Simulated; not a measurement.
# CrF6Mg, LDA +U with spin-orbit coupling: a self-consistent calculation at fixed positions

Program: an electronic-structure code (development build), plane waves with its own PAW datasets. The cell is strained, with displaced atoms. It was generated, and needn't be a real material.

## Input

Lengths are in Å, energies in eV and positions fractional. Keys for the starting density, mixing and convergence are left out.

```yaml
crystal:
  lattice:
    - [5.258782, 0.07397, 0.035261]
    - [-2.565331, 4.152939, -0.057544]
    - [-0.012363, -2.83294, 4.40576]
  atoms:
    - { symbol: Cr, position: [0.996307, 0.011726, 0.020876], spin: 3, spin_axis: [0.19267, 0.93394, -0.30106] }
    - { symbol: F, position: [0.262271, 0.91745, 0.766443] }
    - { symbol: F, position: [0.868296, 0.101928, 0.748884] }
    - { symbol: F, position: [0.669265, 0.519391, 0.753681] }
    - { symbol: F, position: [0.745004, 0.095001, 0.245967] }
    - { symbol: F, position: [0.153209, 0.913152, 0.248763] }
    - { symbol: F, position: [0.349208, 0.497024, 0.239241] }
    - { symbol: Mg, position: [0.489577, 0.999658, 0.497178] }
kpoints:
  mp_grid: { grid: [4, 5, 4], shift: [0.5, 0.0, 0.5] }
magnetization:
  noncollinear: true
  spin_orbit: true
scf:
  occupations: { method: fermi_dirac, width: 0.074 }
hamiltonian:
  pseudopotentials: { kind: paw_fr }
  xc: lda
  hubbard:
    projectors: all-electron-ortho-atomic
    sites: [{ species: Cr, l: d, u_eff: 4.18 }]
basis:
  ecutwfc: 420
```

## Result

- Free energy: -9989.5475 eV per cell, -1248.6934 eV per atom (its zero depends on the PAW datasets)
- Energy extrapolated to zero smearing: -9989.5474 eV per cell
- Valence electrons: 66
- k-points at the start of the run: 80
- Spin: spinor wavefunctions
- Total spin moment of the cell: about (-0.8, 1.8, 0.1) μB

Electrons near each atom are the smooth valence density's integral over a sphere (radii in Å: Cr 1.40, F 0.96, Mg 1.40). The spheres may overlap, only waves up to 11 Å⁻¹ are summed, and the values aren't ionic charges. The spin moments are the program's own, under a smooth weight round each atom that overlaps its neighbours', so an atom can show some of a neighbour's spin and they needn't add up to the total.

| Atom | Electrons | Spin moment (x, y, z), μB |
|---|---|---|
| Cr 1 | 14.79 | -0.79, 1.70, 0.06 |
| F 2 | 6.69 | -0.03, 0.05, 0.00 |
| F 3 | 6.68 | -0.04, 0.08, 0.00 |
| F 4 | 6.75 | -0.06, 0.13, 0.01 |
| F 5 | 6.72 | -0.06, 0.13, 0.01 |
| F 6 | 6.73 | -0.06, 0.13, 0.00 |
| F 7 | 6.75 | -0.06, 0.13, 0.01 |
| Mg 8 | 10.51 | 0.00, -0.01, 0.00 |

Eigenvalues of the Hubbard occupation matrices (spin and orbital together):

- Cr 1 3d: 0.13 0.15 0.17 0.26 0.28 0.30 0.34 0.36 0.97 0.97

Long-wave Fourier components of the smooth valence density, as its integral over the cell times exp(-iG·r), in electrons:

| h k l | d, Å | Re | Im |
|---|---|---|---|
| 0 0 1 | 4.378 | 4.13 | -1.50 |
| 1 0 0 | 4.271 | 3.23 | -0.43 |
| 1 -1 0 | 4.141 | 3.90 | 0.33 |
| 0 1 -1 | 4.012 | 3.27 | 1.02 |
| 1 0 -1 | 3.716 | 24.7 | 0.24 |
| 1 -1 1 | 3.689 | 25.0 | 0.35 |
| 0 1 0 | 3.501 | 25.3 | -0.94 |
| 1 0 1 | 2.658 | 8.35 | -0.17 |
| 2 -1 0 | 2.628 | 3.28 | 2.32 |
| 0 1 -2 | 2.608 | 8.67 | 0.59 |
| 1 -1 -1 | 2.603 | 8.26 | 1.66 |
| 1 1 -1 | 2.497 | 0.89 | 1.92 |
| 1 -2 1 | 2.436 | 1.57 | 0.07 |
| 1 -1 2 | 2.277 | 1.71 | -2.39 |

This state isn't known to be the ground state.
